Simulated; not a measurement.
# Cl4Rb2V, PBE with spin-orbit coupling: a self-consistent calculation at fixed positions

Program: an electronic-structure code (development build), plane waves with its own PAW datasets. The cell is a known structure type with other elements put in, at an estimated volume. It was generated, and needn't be a real material.

## Input

Lengths are in Å, energies in eV and positions fractional. Keys for the starting density, mixing and convergence are left out.

```yaml
crystal:
  lattice:
    - [0.0, 5.008481, 0.0]
    - [5.008481, 0.0, 0.0]
    - [2.50424, 2.50424, -8.003651]
  atoms:
    - { symbol: Cl, position: [0.1546, 0.1546, 0.6908] }
    - { symbol: Cl, position: [0.8454, 0.8454, 0.3092] }
    - { symbol: Rb, position: [0.3551, 0.3551, 0.2898] }
    - { symbol: Rb, position: [0.6449, 0.6449, 0.7102] }
    - { symbol: Cl, position: [0.5, 0.0, 0.0] }
    - { symbol: Cl, position: [0.0, 0.5, 0.0] }
    - { symbol: V, position: [0.0, 0.0, 0.0], spin: 2, spin_axis: [0.28613, 0.28613, -0.91447] }
kpoints:
  mp_grid: { grid: [4, 4, 3], shift: [0.0, 0.0, 0.5] }
magnetization:
  noncollinear: true
  spin_orbit: true
scf:
  occupations: { method: fermi_dirac, width: 0.1466 }
hamiltonian:
  pseudopotentials: { kind: paw_fr }
  xc: pbe
basis:
  ecutwfc: 420
```

## Result

- Free energy: -13777.6278 eV per cell, -1968.2325 eV per atom (its zero depends on the PAW datasets)
- Energy extrapolated to zero smearing: -13777.5851 eV per cell
- Valence electrons: 59
- k-points at the start of the run: 17
- Spin: spinor wavefunctions
- Total spin moment of the cell: about (0.9, 0.9, -2.7) μB

Electrons near each atom are the smooth valence density's integral over a sphere (radii in Å: Cl 1.28, Rb 1.40, V 1.40). The spheres may overlap, only waves up to 11 Å⁻¹ are summed, and the values aren't ionic charges. The spin moments are the program's own, under a smooth weight round each atom that overlaps its neighbours', so an atom can show some of a neighbour's spin and they needn't add up to the total.

| Atom | Electrons | Spin moment (x, y, z), μB |
|---|---|---|
| Cl 1 | 6.24 | 0.01, 0.01, -0.02 |
| Cl 2 | 6.24 | 0.01, 0.01, -0.02 |
| Rb 3 | 7.45 | 0.00, 0.00, 0.00 |
| Rb 4 | 7.45 | 0.00, 0.00, 0.00 |
| Cl 5 | 6.28 | 0.01, 0.01, -0.05 |
| Cl 6 | 6.28 | 0.01, 0.01, -0.05 |
| V 7 | 11.95 | 0.67, 0.67, -2.14 |

Long-wave Fourier components of the smooth valence density, as its integral over the cell times exp(-iG·r), in electrons:

| h k l | d, Å | Re | Im |
|---|---|---|---|
| 0 0 1 | 8.004 | 16.3 | 0.00 |
| 0 1 0 | 4.780 | 8.94 | 0.00 |
| 1 0 0 | 4.780 | 8.94 | 0.00 |
| 0 1 1 | 4.780 | 8.94 | 0.00 |
| 1 0 1 | 4.780 | 8.94 | 0.00 |
| 0 0 2 | 4.002 | 2.39 | 0.00 |
| 0 1 -1 | 3.652 | 10.1 | 0.00 |
| 1 0 -1 | 3.652 | 10.1 | 0.00 |
| 0 1 2 | 3.652 | 10.1 | 0.00 |
| 1 0 2 | 3.652 | 10.1 | 0.00 |
| 1 -1 0 | 3.542 | 19.3 | 0.00 |
| 1 1 1 | 3.542 | 19.3 | 0.00 |
| 1 1 0 | 3.239 | -4.21 | 0.00 |
| 1 -1 1 | 3.239 | -4.21 | 0.00 |

This state isn't known to be the ground state.
